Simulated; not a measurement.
# ZrGaNi2, PBE +U: a self-consistent calculation at fixed positions

Program: an electronic-structure code (development build), plane waves with its own PAW datasets. The cell is strained, with displaced atoms. It was generated, and needn't be a real material.

## Input

Lengths are in Å, energies in eV and positions fractional. Keys for the starting density, mixing and convergence are left out.

```yaml
crystal:
  lattice:
    - [-0.053661, 3.063612, 3.060147]
    - [3.058071, -0.042694, 3.04918]
    - [3.035209, 3.029783, -0.019832]
  atoms:
    - { symbol: Zr, position: [0.490796, 0.511782, 0.498384] }
    - { symbol: Ga, position: [0.010084, 0.005692, 0.997263] }
    - { symbol: Ni, position: [0.26751, 0.259072, 0.246507] }
    - { symbol: Ni, position: [0.750172, 0.775692, 0.739865] }
kpoints:
  mp_grid: { grid: [5, 5, 5], shift: [0.0, 0.0, 0.0] }
magnetization:
  spin_polarized: false
scf:
  occupations: { method: fermi_dirac }
  lower_state_search: "off"
hamiltonian:
  pseudopotentials: { kind: paw }
  xc: pbe
  hubbard: { projectors: atomic, sites: [{ species: Ni, l: d, u_eff: 5.88 }] }
basis:
  ecutwfc: 420
```

## Result

- Free energy: -19644.1780 eV per cell, -4911.0445 eV per atom (its zero depends on the PAW datasets)
- Energy extrapolated to zero smearing: -19644.1264 eV per cell
- Valence electrons: 61
- k-points at the start of the run: 63
- Spin: not polarised

Electrons near each atom are the smooth valence density's integral over a sphere (radii in Å: Zr 1.40, Ga 1.40, Ni 1.38). The spheres may overlap, only waves up to 11 Å⁻¹ are summed, and the values aren't ionic charges.

| Atom | Electrons |
|---|---|
| Zr 1 | 10.11 |
| Ga 2 | 12.18 |
| Ni 3 | 17.88 |
| Ni 4 | 17.87 |

Eigenvalues of the Hubbard occupation matrices (for one spin):

- Ni 3 3d: 0.92 0.93 0.93 0.93 0.93
- Ni 4 3d: 0.93 0.93 0.93 0.93 0.93

Long-wave Fourier components of the smooth valence density, as the integral over the cell of the density times exp(-iG·r), in electrons:

| h k l | d, Å | Re | Im |
|---|---|---|---|
| 1 0 0 | 3.581 | 1.22 | -0.95 |
| 0 1 0 | 3.564 | 4.41 | 0.00 |
| 0 0 1 | 3.529 | 2.26 | 0.07 |
| 1 1 1 | 3.499 | 3.54 | -0.85 |
| 0 1 1 | 3.073 | -12.5 | 1.29 |
| 1 0 1 | 3.067 | -12.5 | 0.34 |
| 1 1 0 | 3.064 | -12.2 | 3.56 |
| 1 -1 0 | 2.198 | 33.7 | 1.50 |
| 1 0 -1 | 2.181 | 33.5 | -2.64 |
| 0 1 -1 | 2.171 | 33.2 | -4.10 |
| 2 1 1 | 2.165 | 32.9 | -4.83 |
| 1 2 1 | 2.159 | 32.7 | -6.28 |
| 1 1 2 | 2.144 | 33.0 | -2.22 |
| 1 -1 -1 | 1.870 | 5.52 | -0.60 |

This state isn't known to be the ground state. Spin polarisation was switched off, and a magnetic state may lie much lower.
